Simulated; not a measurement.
# NdB6, r2SCAN: a self-consistent calculation at fixed positions

Program: an electronic-structure code (development build), plane waves with its own PAW datasets. The cell is strained, with displaced atoms. It was generated, and needn't be a real material.

## Input

Lengths are in Å, energies in eV and positions fractional. Keys for the starting density, mixing and convergence are left out.

```yaml
crystal:
  lattice:
    - [3.987261, -0.026716, -0.014003]
    - [-0.026716, 3.9757, -0.002863]
    - [-0.014003, -0.002863, 3.985117]
  atoms:
    - { symbol: Nd, position: [0.999216, 0.96734, 0.022729] }
    - { symbol: B, position: [0.503503, 0.507805, 0.201485] }
    - { symbol: B, position: [0.501299, 0.516407, 0.773854] }
    - { symbol: B, position: [0.22629, 0.487107, 0.516626] }
    - { symbol: B, position: [0.811268, 0.449889, 0.49966] }
    - { symbol: B, position: [0.498019, 0.187095, 0.495961] }
    - { symbol: B, position: [0.465465, 0.787006, 0.534398] }
kpoints:
  mp_grid: { grid: [5, 5, 5], shift: [0.5, 0.0, 0.0] }
magnetization:
  spin_polarized: false
scf:
  occupations: { method: gaussian, width: 0.0413 }
  lower_state_search: standard
hamiltonian:
  pseudopotentials: { kind: paw }
  xc: r2scan
basis:
  ecutwfc: 500
```

## Result

- Free energy: -8283.4476 eV per cell, -1183.3497 eV per atom (its zero depends on the PAW datasets)
- Energy extrapolated to zero smearing: -8283.4415 eV per cell
- Valence electrons: 32
- k-points at the start of the run: 63
- Spin: not polarised

Electrons near each atom are the smooth valence density's integral over a sphere (radii in Å: Nd 1.40, B 1.15). The spheres may overlap, only waves up to 11 Å⁻¹ are summed, and the values aren't ionic charges.

| Atom | Electrons |
|---|---|
| Nd 1 | 11.57 |
| B 2 | 3.72 |
| B 3 | 4.31 |
| B 4 | 4.33 |
| B 5 | 3.74 |
| B 6 | 3.98 |
| B 7 | 4.19 |

Long-wave Fourier components of the smooth valence density, as the integral over the cell of the density times exp(-iG·r), in electrons:

| h k l | d, Å | Re | Im |
|---|---|---|---|
| 1 0 0 | 3.987 | 1.84 | -0.51 |
| 0 0 1 | 3.985 | 1.62 | -0.57 |
| 0 1 0 | 3.975 | 1.90 | 1.44 |
| 1 -1 0 | 2.834 | 6.59 | -0.69 |
| 1 0 -1 | 2.829 | 7.08 | 1.69 |
| 0 1 -1 | 2.817 | 7.19 | 2.76 |
| 0 1 1 | 2.812 | 6.77 | 0.73 |
| 1 0 1 | 2.809 | 7.45 | -0.73 |
| 1 1 0 | 2.796 | 7.49 | 0.86 |
| 1 -1 -1 | 2.314 | 6.62 | -0.47 |
| 1 -1 1 | 2.305 | 5.48 | -1.66 |
| 1 1 -1 | 2.296 | 4.88 | 1.42 |
| 1 1 1 | 2.283 | 5.41 | 0.34 |
| 2 0 0 | 1.994 | 4.39 | 0.54 |

This state isn't known to be the ground state. Spin polarisation was switched off, and a magnetic state may lie much lower.
